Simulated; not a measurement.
# INa2F6, r2SCAN with spin-orbit coupling: a self-consistent calculation at fixed positions

Program: an electronic-structure code (development build), plane waves with its own PAW datasets. The cell is a known structure type with other elements put in, then strained and with its atoms displaced. It was generated, and needn't be a real material.

## Input

Lengths are in Å, energies in eV and positions fractional. Keys for the starting density, mixing and convergence are left out.

```yaml
crystal:
  lattice:
    - [3.098358, 5.205094, -0.142069]
    - [-2.980813, 5.137228, -0.240345]
    - [0.076899, -0.17276, 4.570586]
  atoms:
    - { symbol: I, position: [0.995126, 0.001484, 0.993217] }
    - { symbol: Na, position: [0.331646, 0.337955, 0.690582] }
    - { symbol: Na, position: [0.663987, 0.674134, 0.306651] }
    - { symbol: F, position: [0.157838, 0.679556, 0.200807] }
    - { symbol: F, position: [0.155487, 0.166306, 0.188128] }
    - { symbol: F, position: [0.675282, 0.164622, 0.192741] }
    - { symbol: F, position: [0.834917, 0.320613, 0.806128] }
    - { symbol: F, position: [0.313551, 0.841067, 0.802983] }
    - { symbol: F, position: [0.835374, 0.846419, 0.799067] }
kpoints:
  mp_grid: { grid: [4, 4, 4], shift: [0.5, 0.5, 0.0] }
magnetization:
  noncollinear: true
  spin_orbit: true
scf:
  occupations: { method: fermi_dirac }
hamiltonian:
  pseudopotentials: { kind: paw_fr }
  xc: r2scan
basis:
  ecutwfc: 500
```

## Result

- Free energy: -15347.5947 eV per cell, -1705.2883 eV per atom (its zero depends on the PAW datasets)
- Energy extrapolated to zero smearing: -15347.5491 eV per cell
- Valence electrons: 77
- k-points at the start of the run: 32
- Spin: spinor wavefunctions, with every site's spin moment under 0.01 μB

Electrons near each atom are the smooth valence density's integral over a sphere (radii in Å: I 1.40, Na 1.40, F 0.96). The spheres may overlap, only waves up to 11 Å⁻¹ are summed, and the values aren't ionic charges.

| Atom | Electrons |
|---|---|
| I 1 | 16.52 |
| Na 2 | 8.05 |
| Na 3 | 8.05 |
| F 4 | 6.77 |
| F 5 | 6.85 |
| F 6 | 6.80 |
| F 7 | 6.80 |
| F 8 | 6.81 |
| F 9 | 6.88 |

Long-wave Fourier components of the smooth valence density, as its integral over the cell times exp(-iG·r), in electrons:

| h k l | d, Å | Re | Im |
|---|---|---|---|
| 1 0 0 | 5.292 | 14.3 | 0.44 |
| 0 1 0 | 5.180 | 14.2 | -0.24 |
| 1 1 0 | 5.159 | 14.5 | 0.83 |
| 0 0 1 | 4.559 | 20.2 | 0.58 |
| 1 1 -1 | 3.551 | 18.6 | -1.47 |
| 0 1 -1 | 3.542 | 13.4 | -1.69 |
| 1 0 -1 | 3.469 | 13.3 | -0.04 |
| 1 0 1 | 3.439 | 18.2 | 0.97 |
| 0 1 1 | 3.314 | 18.1 | -0.21 |
| 1 1 1 | 3.296 | 12.9 | 0.82 |
| 1 -1 0 | 3.038 | 12.4 | 1.01 |
| 2 1 0 | 3.025 | 12.5 | 0.11 |
| 1 2 0 | 2.962 | 12.3 | -0.39 |
| 2 0 0 | 2.646 | -12.7 | -0.56 |

A later search on this cell and these settings reached a state 15 meV per atom lower, so the state above isn't the ground state.
